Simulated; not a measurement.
# Ni8Pr4, PBE: a self-consistent calculation at fixed positions

Program: an electronic-structure code (development build), plane waves with its own PAW datasets. The cell matches entry 1539230 of the Crystallography Open Database, at 0.968 times its volume per atom.

## Input

Lengths are in Å, energies in eV and positions fractional. Keys for the starting density, mixing and convergence are left out.

```yaml
crystal:
  lattice:
    - [0.0, 3.56459534, 3.56459534]
    - [3.56459534, 0.0, 3.56459534]
    - [7.12919067, 7.12919067, 0.0]
  atoms:
    - { symbol: Ni, position: [0.625, 0.625, 0.3125] }
    - { symbol: Ni, position: [0.625, 0.625, 0.8125] }
    - { symbol: Ni, position: [0.125, 0.625, 0.3125] }
    - { symbol: Ni, position: [0.125, 0.625, 0.8125] }
    - { symbol: Ni, position: [0.625, 0.625, 0.0625] }
    - { symbol: Ni, position: [0.625, 0.625, 0.5625] }
    - { symbol: Ni, position: [0.625, 0.125, 0.3125] }
    - { symbol: Ni, position: [0.625, 0.125, 0.8125] }
    - { symbol: Pr, position: [0.0, 0.0, 0.0] }
    - { symbol: Pr, position: [0.0, 0.0, 0.5] }
    - { symbol: Pr, position: [0.25, 0.25, 0.125] }
    - { symbol: Pr, position: [0.25, 0.25, 0.625] }
kpoints:
  mp_grid: { grid: [5, 5, 3], shift: [0.5, 0.5, 0.5] }
magnetization:
  spin_polarized: true
scf:
  occupations: { method: fermi_dirac }
hamiltonian:
  pseudopotentials: { kind: paw }
  xc: pbe
basis:
  ecutwfc: 420
```

## Result

- Free energy: -74460.6616 eV per cell, -6205.0551 eV per atom (its zero depends on the PAW datasets)
- Energy extrapolated to zero smearing: -74460.2048 eV per cell
- Valence electrons: 196
- k-points at the start of the run: 24
- Spin: collinear
- Total spin moment of the cell: about 8.2 μB

Electrons near each atom are the smooth valence density's integral over a sphere (radii in Å: Ni 1.38, Pr 1.40). The spheres may overlap, only waves up to 11 Å⁻¹ are summed, and the values aren't ionic charges. The spin moments are the program's own, from other spheres that don't overlap.

| Atom | Electrons | Spin moment, μB |
|---|---|---|
| Ni 1 | 17.88 | -0.09 |
| Ni 2 | 17.88 | -0.09 |
| Ni 3 | 17.88 | -0.08 |
| Ni 4 | 17.88 | -0.08 |
| Ni 5 | 17.88 | -0.08 |
| Ni 6 | 17.88 | -0.08 |
| Ni 7 | 17.88 | -0.08 |
| Ni 8 | 17.88 | -0.08 |
| Pr 9 | 10.70 | 1.97 |
| Pr 10 | 10.70 | 1.97 |
| Pr 11 | 10.70 | 1.97 |
| Pr 12 | 10.70 | 1.97 |

Long-wave Fourier components of the smooth valence density, as its integral over the cell times exp(-iG·r), in electrons:

| h k l | d, Å | Re | Im |
|---|---|---|---|
| 0 1 0 | 4.116 | -27.4 | 27.4 |
| 1 0 0 | 4.116 | -27.4 | 27.4 |
| 1 1 2 | 4.116 | -27.4 | -27.4 |
| 0 0 2 | 4.116 | -27.4 | 27.4 |
| 1 2 2 | 2.521 | 16.7 | 0.00 |
| 1 -1 0 | 2.521 | 16.7 | 0.00 |
| 2 1 2 | 2.521 | 16.7 | 0.00 |
| 0 1 -2 | 2.521 | 16.7 | 0.00 |
| 1 0 -2 | 2.521 | 16.7 | 0.00 |
| 1 1 4 | 2.521 | 16.7 | 0.00 |
| 0 2 2 | 2.150 | 37.2 | 37.2 |
| 2 2 2 | 2.150 | 37.2 | -37.2 |
| 2 0 2 | 2.150 | 37.2 | 37.2 |
| 1 2 0 | 2.150 | 37.2 | 37.2 |

This state isn't known to be the ground state. An open f shell has many self-consistent states, and a run often ends in a higher one.
